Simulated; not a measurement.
# Pb2Sb2O4Cl2, a composed functional: a self-consistent calculation at fixed positions

Program: an electronic-structure code (development build), plane waves with its own PAW datasets. The cell is a known structure type with other elements put in, at an estimated volume, with no exact symmetry. It was generated, and needn't be a real material.

## Input

Lengths are in Å, energies in eV and positions fractional. Keys for the starting density, mixing and convergence are left out.

```yaml
crystal:
  lattice:
    - [5.68164384, -0.008471, 0.00897772]
    - [2.85007875, -6.23964455, 0.01271558]
    - [-0.00872941, 0.00732027, -5.58521862]
  atoms:
    - { symbol: Pb, position: [0.384192, 0.239774, 0.748268] }
    - { symbol: Pb, position: [0.615008, 0.761435, 0.246811] }
    - { symbol: Sb, position: [0.085847, 0.840286, 0.753145] }
    - { symbol: Sb, position: [0.908636, 0.161251, 0.250469] }
    - { symbol: O, position: [0.221848, 0.000686, 0.005294] }
    - { symbol: O, position: [0.786232, 0.006178, 0.500837] }
    - { symbol: O, position: [0.788017, 0.999504, 0.999215] }
    - { symbol: O, position: [0.22954, 0.003249, 0.505805] }
    - { symbol: Cl, position: [0.740803, 0.501634, 0.737328] }
    - { symbol: Cl, position: [0.257804, 0.487014, 0.247964] }
kpoints:
  mp_grid: { grid: [4, 3, 3], shift: [0.5, 0.5, 0.5] }
magnetization:
  spin_polarized: false
scf:
  occupations: { method: fermi_dirac }
  lower_state_search: "off"
hamiltonian:
  pseudopotentials: { kind: paw }
  xc:
    exchange: { pbe: { weight: 1.0, kappa: 1.095, mu: 0.1874 } }
    correlation: { pbe: { weight: 1.0, beta: 0.0827 } }
basis:
  ecutwfc: 420
```

## Result

- Free energy: -41009.4833 eV per cell, -4100.9483 eV per atom (its zero depends on the PAW datasets)
- Energy extrapolated to zero smearing: -41009.4833 eV per cell
- Valence electrons: 96
- k-points at the start of the run: 18
- Spin: not polarised

Electrons near each atom are the smooth valence density's integral over a sphere (radii in Å: Pb 1.40, Sb 1.40, O 0.95, Cl 1.28). The spheres may overlap, only waves up to 11 Å⁻¹ are summed, and the values aren't ionic charges.

| Atom | Electrons |
|---|---|
| Pb 1 | 11.75 |
| Pb 2 | 11.74 |
| Sb 3 | 13.13 |
| Sb 4 | 13.17 |
| O 5 | 5.65 |
| O 6 | 5.68 |
| O 7 | 5.68 |
| O 8 | 5.63 |
| Cl 9 | 6.18 |
| Cl 10 | 6.18 |

Long-wave Fourier components of the smooth valence density, as its integral over the cell times exp(-iG·r), in electrons:

| h k l | d, Å | Re | Im |
|---|---|---|---|
| 0 1 0 | 6.235 | 25.7 | -0.86 |
| 0 0 1 | 5.585 | -0.09 | 0.06 |
| 1 1 0 | 5.176 | 10.5 | 0.04 |
| 1 0 0 | 5.165 | 7.75 | 0.12 |
| 0 1 -1 | 4.166 | 0.05 | 0.71 |
| 0 1 1 | 4.155 | 0.82 | 0.87 |
| 1 1 -1 | 3.804 | 12.9 | 0.14 |
| 1 0 -1 | 3.795 | -13.4 | -0.50 |
| 1 1 1 | 3.789 | -12.4 | 0.71 |
| 1 0 1 | 3.788 | 14.2 | -0.17 |
| 1 2 0 | 3.360 | 16.7 | -0.30 |
| 1 -1 0 | 3.350 | 14.4 | -0.08 |
| 0 2 0 | 3.118 | 2.54 | 0.17 |
| 1 2 -1 | 2.884 | 34.5 | 0.40 |

This state isn't known to be the ground state.
